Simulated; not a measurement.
# Hg4F8C, PBE: a self-consistent calculation at fixed positions

Program: an electronic-structure code (development build), plane waves with its own PAW datasets. The cell is a crystal's, with a point defect. It was generated, and needn't be a real material.

## Input

Lengths are in Å, energies in eV and positions fractional. Keys for the starting density, mixing and convergence are left out.

```yaml
crystal:
  lattice:
    - [-5.591409, -0.101303, -0.198295]
    - [0.198295, 0.071909, 5.511412]
    - [2.996155, 5.737179, 2.926763]
  atoms:
    - { symbol: Hg, position: [0.99879, 0.003815, 0.016191] }
    - { symbol: Hg, position: [0.490481, 0.50901, 0.013392] }
    - { symbol: Hg, position: [0.752248, 0.764792, 0.484971] }
    - { symbol: Hg, position: [0.242446, 0.2359, 0.488077] }
    - { symbol: F, position: [0.878273, 0.139822, 0.233032] }
    - { symbol: F, position: [0.407433, 0.595078, 0.278802] }
    - { symbol: F, position: [0.639833, 0.862074, 0.75251] }
    - { symbol: F, position: [0.150493, 0.371495, 0.769397] }
    - { symbol: F, position: [0.616105, 0.358294, 0.749949] }
    - { symbol: F, position: [0.136178, 0.843529, 0.762114] }
    - { symbol: F, position: [0.859811, 0.636572, 0.251024] }
    - { symbol: F, position: [0.382266, 0.140472, 0.262866] }
    - { symbol: C, position: [0.490869, 0.008244, 0.946204] }
kpoints:
  mp_grid: { grid: [4, 4, 3], shift: [0.5, 0.0, 0.0] }
magnetization:
  spin_polarized: true
scf:
  occupations: { method: fermi_dirac, width: 0.0454 }
hamiltonian:
  pseudopotentials: { kind: paw }
  xc: pbe
total_charge: -1
basis:
  ecutwfc: 420
```

## Result

- Free energy: -61947.6330 eV per cell, -4765.2025 eV per atom (its zero depends on the PAW datasets)
- Energy extrapolated to zero smearing: -61947.6250 eV per cell
- Valence electrons: 141
- k-points at the start of the run: 24
- Spin: collinear
- Total spin moment of the cell: about 1.4 μB

Electrons near each atom are the smooth valence density's integral over a sphere (radii in Å: Hg 1.40, F 0.96, C 1.06). The spheres may overlap, only waves up to 11 Å⁻¹ are summed, and the values aren't ionic charges. The spin moments are the program's own, from other spheres that don't overlap.

| Atom | Electrons | Spin moment, μB |
|---|---|---|
| Hg 1 | 18.42 | 0.01 |
| Hg 2 | 18.50 | 0.01 |
| Hg 3 | 18.42 | 0.00 |
| Hg 4 | 18.46 | 0.02 |
| F 5 | 6.69 | 0.02 |
| F 6 | 6.69 | 0.01 |
| F 7 | 6.66 | 0.06 |
| F 8 | 6.66 | 0.04 |
| F 9 | 6.65 | 0.04 |
| F 10 | 6.68 | 0.05 |
| F 11 | 6.68 | 0.03 |
| F 12 | 6.69 | 0.01 |
| C 13 | 3.11 | 0.79 |

Long-wave Fourier components of the smooth valence density, as its integral over the cell times exp(-iG·r), in electrons:

| h k l | d, Å | Re | Im |
|---|---|---|---|
| 0 0 1 | 5.647 | 3.47 | -4.82 |
| 1 0 -1 | 5.072 | -4.17 | 0.54 |
| 0 1 1 | 4.992 | -0.72 | 0.58 |
| 1 0 0 | 4.934 | -4.45 | -0.29 |
| 0 1 0 | 4.899 | 4.07 | -0.43 |
| 1 -1 -1 | 4.062 | -3.05 | 11.1 |
| 1 1 0 | 3.785 | -2.65 | 1.92 |
| 1 -1 -2 | 3.367 | 48.4 | 4.02 |
| 1 -1 0 | 3.233 | 53.7 | 1.88 |
| 1 0 -2 | 3.172 | -2.70 | 1.80 |
| 1 1 -1 | 3.154 | 51.6 | 1.19 |
| 0 1 2 | 3.142 | 3.99 | 0.03 |
| 1 1 1 | 3.134 | 46.5 | -0.77 |
| 0 1 -1 | 3.072 | 2.08 | -1.16 |

This state isn't known to be the ground state.
